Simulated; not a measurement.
# Ir3Cl, a composed functional: a self-consistent calculation at fixed positions

Program: an electronic-structure code (development build), plane waves with its own PAW datasets. The cell is a known structure type with other elements put in, then strained and with its atoms displaced. It was generated, and needn't be a real material.

## Input

Lengths are in Å, energies in eV and positions fractional. Keys for the starting density, mixing and convergence are left out.

```yaml
crystal:
  lattice:
    - [0.037018, 3.165167, 3.151537]
    - [3.135886, -0.001406, 3.189961]
    - [3.183953, 3.251659, -0.049474]
  atoms:
    - { symbol: Ir, position: [0.523344, 0.491393, 0.4848] }
    - { symbol: Cl, position: [0.016377, 0.011528, 0.993713] }
    - { symbol: Ir, position: [0.245962, 0.246883, 0.266023] }
    - { symbol: Ir, position: [0.731009, 0.753005, 0.761172] }
kpoints:
  mp_grid: { grid: [5, 5, 5], shift: [0.0, 0.0, 0.5] }
magnetization:
  spin_polarized: false
scf:
  occupations: { method: gaussian, width: 0.2963 }
  lower_state_search: "off"
hamiltonian:
  pseudopotentials: { kind: paw }
  xc: { exchange: { b88: 0.7, rpw86: 0.3 }, correlation: lyp }
basis:
  ecutwfc: 420
```

## Result

- Free energy: -36999.9837 eV per cell, -9249.9959 eV per atom (its zero depends on the PAW datasets)
- Energy extrapolated to zero smearing: -36999.8411 eV per cell
- Valence electrons: 58
- k-points at the start of the run: 63
- Spin: not polarised

Electrons near each atom are the smooth valence density's integral over a sphere (radii in Å: Ir 1.40, Cl 1.28). The spheres may overlap, only waves up to 11 Å⁻¹ are summed, and the values aren't ionic charges.

| Atom | Electrons |
|---|---|
| Ir 1 | 15.92 |
| Cl 2 | 6.32 |
| Ir 3 | 15.78 |
| Ir 4 | 15.78 |

Long-wave Fourier components of the smooth valence density, as its integral over the cell times exp(-iG·r), in electrons:

| h k l | d, Å | Re | Im |
|---|---|---|---|
| 0 0 1 | 3.744 | -7.80 | -0.92 |
| 0 1 0 | 3.669 | -6.95 | -0.94 |
| 1 1 1 | 3.669 | -6.44 | -0.62 |
| 1 0 0 | 3.612 | -8.31 | 1.18 |
| 1 0 1 | 3.207 | -6.75 | -0.51 |
| 1 1 0 | 3.195 | -6.80 | -3.16 |
| 0 1 1 | 3.141 | -6.74 | 3.22 |
| 0 1 -1 | 2.295 | 23.5 | 0.70 |
| 1 1 2 | 2.275 | 23.1 | -0.89 |
| 1 0 -1 | 2.243 | 22.3 | 0.25 |
| 1 2 1 | 2.236 | 22.5 | -0.19 |
| 2 1 1 | 2.233 | 22.3 | -0.63 |
| 1 -1 0 | 2.215 | 22.1 | -0.42 |
| 1 0 2 | 1.960 | -3.21 | -0.38 |

This state isn't known to be the ground state.
